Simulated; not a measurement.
# O3B2Rb2, PBE: a self-consistent calculation at fixed positions

Program: an electronic-structure code (development build), plane waves with its own PAW datasets. The cell is a known structure type with other elements put in, then strained and with its atoms displaced. It was generated, and needn't be a real material.

## Input

Lengths are in Å, energies in eV and positions fractional. Keys for the starting density, mixing and convergence are left out.

```yaml
crystal:
  lattice:
    - [2.689008, 4.770218, -0.0554]
    - [-2.800286, 4.834465, -0.002379]
    - [-0.00676, -3.229149, 4.59404]
  atoms:
    - { symbol: O, position: [0.002476, 0.995306, 0.508648] }
    - { symbol: O, position: [0.481824, 0.995478, 0.496373] }
    - { symbol: O, position: [0.970209, 0.507654, 0.461499] }
    - { symbol: B, position: [0.244617, 0.20905, 0.700783] }
    - { symbol: B, position: [0.773352, 0.742794, 0.293754] }
    - { symbol: Rb, position: [0.994075, 0.03391, 0.019668] }
    - { symbol: Rb, position: [0.506285, 0.498034, 0.490683] }
kpoints:
  mp_grid: { grid: [4, 4, 4], shift: [0.0, 0.0, 0.5] }
magnetization:
  spin_polarized: false
scf:
  occupations: { method: fermi_dirac }
  lower_state_search: "off"
hamiltonian:
  pseudopotentials: { kind: paw }
  xc: pbe
basis:
  ecutwfc: 420
```

## Result

- Free energy: -8544.4986 eV per cell, -1220.6427 eV per atom (its zero depends on the PAW datasets)
- Energy extrapolated to zero smearing: -8544.4766 eV per cell
- Valence electrons: 42
- k-points at the start of the run: 32
- Spin: not polarised

Electrons near each atom are the smooth valence density's integral over a sphere (radii in Å: O 0.95, B 1.15, Rb 1.40). The spheres may overlap, only waves up to 11 Å⁻¹ are summed, and the values aren't ionic charges.

| Atom | Electrons |
|---|---|
| O 1 | 5.54 |
| O 2 | 5.55 |
| O 3 | 5.61 |
| B 4 | 2.32 |
| B 5 | 2.52 |
| Rb 6 | 7.55 |
| Rb 7 | 7.55 |

Long-wave Fourier components of the smooth valence density, as its integral over the cell times exp(-iG·r), in electrons:

| h k l | d, Å | Re | Im |
|---|---|---|---|
| 0 0 1 | 4.574 | -17.2 | -2.25 |
| 0 1 0 | 4.557 | 5.66 | -0.80 |
| 1 1 -1 | 4.549 | 5.70 | -0.03 |
| 1 0 0 | 4.430 | 5.61 | 0.74 |
| 1 0 -1 | 3.929 | 2.68 | 1.12 |
| 0 1 -1 | 3.920 | 2.56 | -3.15 |
| 1 1 0 | 3.911 | 2.79 | -2.75 |
| 0 1 1 | 2.808 | 4.93 | 0.04 |
| 1 1 -2 | 2.808 | 5.42 | 1.43 |
| 1 2 -1 | 2.793 | 5.11 | 0.04 |
| 1 0 1 | 2.745 | 5.33 | -1.25 |
| 1 -1 0 | 2.744 | 5.03 | -1.20 |
| 2 1 -1 | 2.737 | 5.13 | -1.31 |
| 1 0 -2 | 2.396 | 3.73 | 0.14 |

This state isn't known to be the ground state.
